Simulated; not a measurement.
# Al4Na2, PBE: a self-consistent calculation at fixed positions

Program: an electronic-structure code (development build), plane waves with its own PAW datasets. The cell is a known structure type with other elements put in, then strained and with its atoms displaced. It was generated, and needn't be a real material.

## Input

Lengths are in Å, energies in eV and positions fractional. Keys for the starting density, mixing and convergence are left out.

```yaml
crystal:
  lattice:
    - [-0.046066, 3.639401, 3.812402]
    - [3.710657, -0.013155, 3.779491]
    - [3.626879, 3.522711, 0.070624]
  atoms:
    - { symbol: Al, position: [0.632344, 0.613296, 0.616115] }
    - { symbol: Al, position: [0.129399, 0.648833, 0.588072] }
    - { symbol: Al, position: [0.624567, 0.613482, 0.123931] }
    - { symbol: Al, position: [0.604472, 0.127327, 0.676463] }
    - { symbol: Na, position: [0.046503, 0.983393, 0.008011] }
    - { symbol: Na, position: [0.247093, 0.256534, 0.241931] }
kpoints:
  mp_grid: { grid: [4, 4, 4], shift: [0.5, 0.5, 0.5] }
magnetization:
  spin_polarized: false
scf:
  occupations: { method: fermi_dirac }
  lower_state_search: "off"
hamiltonian:
  pseudopotentials: { kind: paw }
  xc: pbe
basis:
  ecutwfc: 420
```

## Result

- Free energy: -5120.9796 eV per cell, -853.4966 eV per atom (its zero depends on the PAW datasets)
- Energy extrapolated to zero smearing: -5120.9448 eV per cell
- Valence electrons: 30
- k-points at the start of the run: 32
- Spin: not polarised

Electrons near each atom are the smooth valence density's integral over a sphere (radii in Å: Al 1.40, Na 1.40). The spheres may overlap, only waves up to 11 Å⁻¹ are summed, and the values aren't ionic charges.

| Atom | Electrons |
|---|---|
| Al 1 | 2.35 |
| Al 2 | 2.32 |
| Al 3 | 2.40 |
| Al 4 | 2.33 |
| Na 5 | 8.55 |
| Na 6 | 8.53 |

Long-wave Fourier components of the smooth valence density, as its integral over the cell times exp(-iG·r), in electrons:

| h k l | d, Å | Re | Im |
|---|---|---|---|
| 1 0 0 | 4.324 | 5.25 | -7.87 |
| 0 1 0 | 4.271 | 5.22 | -4.80 |
| 1 1 1 | 4.248 | 5.03 | 3.99 |
| 0 0 1 | 4.141 | 6.11 | -6.03 |
| 1 1 0 | 3.759 | 0.07 | -1.23 |
| 0 1 1 | 3.690 | 0.52 | 0.25 |
| 1 0 1 | 3.585 | -0.81 | -2.90 |
| 1 2 1 | 2.648 | 12.6 | -0.92 |
| 2 1 1 | 2.632 | 11.7 | -2.88 |
| 1 0 -1 | 2.619 | 12.3 | -1.55 |
| 1 -1 0 | 2.619 | 12.1 | -2.11 |
| 0 1 -1 | 2.558 | 12.3 | 0.28 |
| 1 1 2 | 2.526 | 12.1 | -1.35 |
| 2 1 0 | 2.272 | 5.11 | 3.11 |

This state isn't known to be the ground state.
